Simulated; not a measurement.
# Se4In2Tl2S, r2SCAN: a self-consistent calculation at fixed positions

Program: an electronic-structure code (development build), plane waves with its own PAW datasets. The cell is a crystal's, with a point defect. It was generated, and needn't be a real material.

## Input

Lengths are in Å, energies in eV and positions fractional. Keys for the starting density, mixing and convergence are left out.

```yaml
crystal:
  lattice:
    - [-4.096733, 3.947648, 3.498502]
    - [4.07039, -3.959962, 3.482019]
    - [4.159184, 4.022412, -3.51297]
  atoms:
    - { symbol: Se, position: [0.69035, 0.221526, 0.847526] }
    - { symbol: Se, position: [0.171797, 0.323079, 0.514358] }
    - { symbol: Se, position: [0.299813, 0.852964, 0.185234] }
    - { symbol: Se, position: [0.900683, 0.681535, 0.576616] }
    - { symbol: In, position: [0.258108, 0.242813, 0.997041] }
    - { symbol: In, position: [0.700216, 0.715774, 0.959748] }
    - { symbol: Tl, position: [0.716828, 0.213943, 0.481044] }
    - { symbol: Tl, position: [0.292728, 0.794433, 0.521125] }
    - { symbol: S, position: [0.128927, 0.803449, 0.910968] }
kpoints:
  mp_grid: { grid: [4, 4, 3], shift: [0.0, 0.5, 0.5] }
magnetization:
  spin_polarized: false
scf:
  occupations: { method: fermi_dirac }
  lower_state_search: "off"
hamiltonian:
  pseudopotentials: { kind: paw }
  xc: r2scan
total_charge: 1
basis:
  ecutwfc: 500
```

## Result

- Free energy: -56960.1292 eV per cell, -6328.9032 eV per atom (its zero depends on the PAW datasets)
- Energy extrapolated to zero smearing: -56960.0565 eV per cell
- Valence electrons: 121
- k-points at the start of the run: 24
- Spin: not polarised

Electrons near each atom are the smooth valence density's integral over a sphere (radii in Å: Se 1.40, In 1.40, Tl 1.40, S 1.32). The spheres may overlap, only waves up to 11 Å⁻¹ are summed, and the values aren't ionic charges.

| Atom | Electrons |
|---|---|
| Se 1 | 15.02 |
| Se 2 | 14.85 |
| Se 3 | 16.17 |
| Se 4 | 15.44 |
| In 5 | 11.30 |
| In 6 | 11.25 |
| Tl 7 | 11.51 |
| Tl 8 | 11.47 |
| S 9 | 6.91 |

Long-wave Fourier components of the smooth valence density, as its integral over the cell times exp(-iG·r), in electrons:

| h k l | d, Å | Re | Im |
|---|---|---|---|
| 0 0 1 | 5.769 | -8.67 | 12.0 |
| 1 -1 0 | 5.681 | -18.0 | -13.7 |
| 1 0 -1 | 5.343 | 6.04 | -2.71 |
| 0 1 0 | 5.303 | 3.70 | 1.30 |
| 0 1 -1 | 5.260 | 0.96 | 9.53 |
| 1 0 0 | 5.242 | 2.97 | -8.05 |
| 1 -1 -1 | 4.114 | 8.39 | -9.33 |
| 1 -1 1 | 3.985 | 17.4 | -1.23 |
| 1 1 -1 | 3.490 | 18.2 | -3.02 |
| 1 0 -2 | 3.266 | 28.8 | 4.79 |
| 0 1 1 | 3.244 | 17.7 | -6.93 |
| 2 -1 -1 | 3.229 | -44.0 | -2.02 |
| 1 -2 0 | 3.216 | -38.1 | -0.44 |
| 0 1 -2 | 3.214 | -31.5 | -8.25 |

This state isn't known to be the ground state.
